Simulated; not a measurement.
# Se4N6C2, a composed functional: a self-consistent calculation at fixed positions

Program: an electronic-structure code (development build), plane waves with its own PAW datasets. The cell is a known structure type with other elements put in, then strained and with its atoms displaced. It was generated, and needn't be a real material.

## Input

Lengths are in Å, energies in eV and positions fractional. Keys for the starting density, mixing and convergence are left out.

```yaml
crystal:
  lattice:
    - [0.055935, 5.232831, -0.045772]
    - [5.898583, -2.551139, 0.051238]
    - [-2.157556, 2.646866, -6.01679]
  atoms:
    - { symbol: Se, position: [0.066101, 0.840875, 0.70685] }
    - { symbol: Se, position: [0.937445, 0.188736, 0.30302] }
    - { symbol: Se, position: [0.353828, 0.463802, 0.744537] }
    - { symbol: Se, position: [0.610266, 0.529255, 0.261384] }
    - { symbol: "N", position: [0.373417, 0.203406, 0.002844] }
    - { symbol: "N", position: [0.201078, 0.80228, 0.98805] }
    - { symbol: "N", position: [0.604149, 0.792136, 0.985822] }
    - { symbol: "N", position: [0.80887, 0.196329, 0.01255] }
    - { symbol: "N", position: [0.654756, 0.00634, 0.692025] }
    - { symbol: "N", position: [0.34443, 0.013764, 0.310699] }
    - { symbol: C, position: [0.625233, 0.166536, 0.901425] }
    - { symbol: C, position: [0.380488, 0.880731, 0.124395] }
kpoints:
  mp_grid: { grid: [4, 3, 3], shift: [0.5, 0.0, 0.5] }
magnetization:
  spin_polarized: false
scf:
  occupations: { method: methfessel_paxton, width: 0.0312 }
  lower_state_search: "off"
hamiltonian:
  pseudopotentials: { kind: paw }
  xc: { exchange: { b88: 0.22, rpbe: 0.78 }, correlation: pbe }
basis:
  ecutwfc: 420
```

## Result

- Free energy: -24701.0598 eV per cell, -2058.4216 eV per atom (its zero depends on the PAW datasets)
- Energy extrapolated to zero smearing: -24701.0594 eV per cell
- Valence electrons: 102
- k-points at the start of the run: 18
- Spin: not polarised

Electrons near each atom are the smooth valence density's integral over a sphere (radii in Å: Se 1.40, N 1.02, C 1.06). The spheres may overlap, only waves up to 11 Å⁻¹ are summed, and the values aren't ionic charges.

| Atom | Electrons |
|---|---|
| Se 1 | 14.44 |
| Se 2 | 14.44 |
| Se 3 | 14.54 |
| Se 4 | 14.55 |
| N 5 | 5.01 |
| N 6 | 4.82 |
| N 7 | 4.91 |
| N 8 | 4.87 |
| N 9 | 4.85 |
| N 10 | 5.24 |
| C 11 | 5.47 |
| C 12 | 5.80 |

Long-wave Fourier components of the smooth valence density, as its integral over the cell times exp(-iG·r), in electrons:

| h k l | d, Å | Re | Im |
|---|---|---|---|
| 0 0 1 | 5.983 | 9.76 | 0.18 |
| 0 1 0 | 5.557 | 3.72 | -2.90 |
| 0 1 -1 | 5.036 | 18.1 | -1.21 |
| 1 0 0 | 4.660 | -6.38 | -2.81 |
| 1 -1 1 | 4.625 | -3.32 | 0.14 |
| 1 0 1 | 4.250 | 8.66 | 1.57 |
| 1 -1 0 | 4.140 | 10.1 | 1.41 |
| 0 1 1 | 3.509 | -11.6 | 1.99 |
| 1 -1 2 | 3.315 | -27.2 | -0.33 |
| 1 0 -1 | 3.285 | -26.6 | -2.56 |
| 1 1 0 | 3.185 | 26.1 | -0.74 |
| 0 1 -2 | 3.126 | -0.21 | 1.90 |
| 1 -2 1 | 3.118 | 23.0 | 3.30 |
| 0 0 2 | 2.991 | -29.9 | 2.32 |

This state isn't known to be the ground state.
